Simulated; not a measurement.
# Bi2Cl4Cu2S2, PBE with spin-orbit coupling: a self-consistent calculation at fixed positions

Program: an electronic-structure code (development build), plane waves with its own PAW datasets. The cell is strained, with displaced atoms. It was generated, and needn't be a real material.

## Input

Lengths are in Å, energies in eV and positions fractional. Keys for the starting density, mixing and convergence are left out.

```yaml
crystal:
  lattice:
    - [3.907724, 0.001689, -0.007304]
    - [1.951142, -6.282791, -0.021992]
    - [0.015822, -0.024662, -8.43851]
  atoms:
    - { symbol: Bi, position: [0.316834, 0.368659, 0.743243] }
    - { symbol: Bi, position: [0.596315, 0.631535, 0.242399] }
    - { symbol: Cl, position: [0.330703, 0.285671, 0.421298] }
    - { symbol: Cl, position: [0.678019, 0.698312, 0.94632] }
    - { symbol: Cl, position: [0.651295, 0.700885, 0.581215] }
    - { symbol: Cl, position: [0.329158, 0.29237, 0.052893] }
    - { symbol: Cu, position: [0.008686, 0.99219, 0.501588] }
    - { symbol: Cu, position: [0.968626, 0.023445, 0.992768] }
    - { symbol: S, position: [0.914265, 0.151647, 0.759949] }
    - { symbol: S, position: [0.05901, 0.836343, 0.244053] }
kpoints:
  mp_grid: { grid: [5, 3, 2], shift: [0.0, 0.0, 0.5] }
magnetization:
  noncollinear: true
  spin_orbit: true
scf:
  occupations: { method: fermi_dirac }
hamiltonian:
  pseudopotentials: { kind: paw_fr }
  xc: pbe
basis:
  ecutwfc: 420
```

## Result

- Free energy: -44251.8532 eV per cell, -4425.1853 eV per atom (its zero depends on the PAW datasets)
- Energy extrapolated to zero smearing: -44251.8359 eV per cell
- Valence electrons: 108
- k-points at the start of the run: 15
- Spin: spinor wavefunctions, with every site's spin moment under 0.01 μB

Electrons near each atom are the smooth valence density's integral over a sphere (radii in Å: Bi 1.40, Cl 1.28, Cu 1.40, S 1.32). The spheres may overlap, only waves up to 11 Å⁻¹ are summed, and the values aren't ionic charges.

| Atom | Electrons |
|---|---|
| Bi 1 | 12.93 |
| Bi 2 | 13.07 |
| Cl 3 | 6.19 |
| Cl 4 | 6.24 |
| Cl 5 | 6.19 |
| Cl 6 | 6.24 |
| Cu 7 | 18.26 |
| Cu 8 | 18.53 |
| S 9 | 5.73 |
| S 10 | 5.76 |

Long-wave Fourier components of the smooth valence density, as its integral over the cell times exp(-iG·r), in electrons:

| h k l | d, Å | Re | Im |
|---|---|---|---|
| 0 0 1 | 8.438 | 1.44 | 1.13 |
| 0 1 0 | 6.284 | 16.9 | -1.72 |
| 0 1 1 | 5.054 | 15.3 | -1.73 |
| 0 1 -1 | 5.026 | -16.2 | -3.50 |
| 0 0 2 | 4.219 | 17.3 | -0.52 |
| 1 0 0 | 3.732 | 17.1 | -0.66 |
| 1 1 0 | 3.731 | 22.8 | 0.06 |
| 0 1 2 | 3.512 | 39.1 | 0.57 |
| 0 1 -2 | 3.493 | 33.5 | -4.38 |
| 1 1 1 | 3.419 | -9.24 | -2.71 |
| 1 0 1 | 3.416 | 4.59 | 8.87 |
| 1 0 -1 | 3.411 | -4.39 | 0.72 |
| 1 1 -1 | 3.405 | 8.68 | 3.70 |
| 0 2 0 | 3.142 | 12.8 | -3.95 |

This state isn't known to be the ground state.
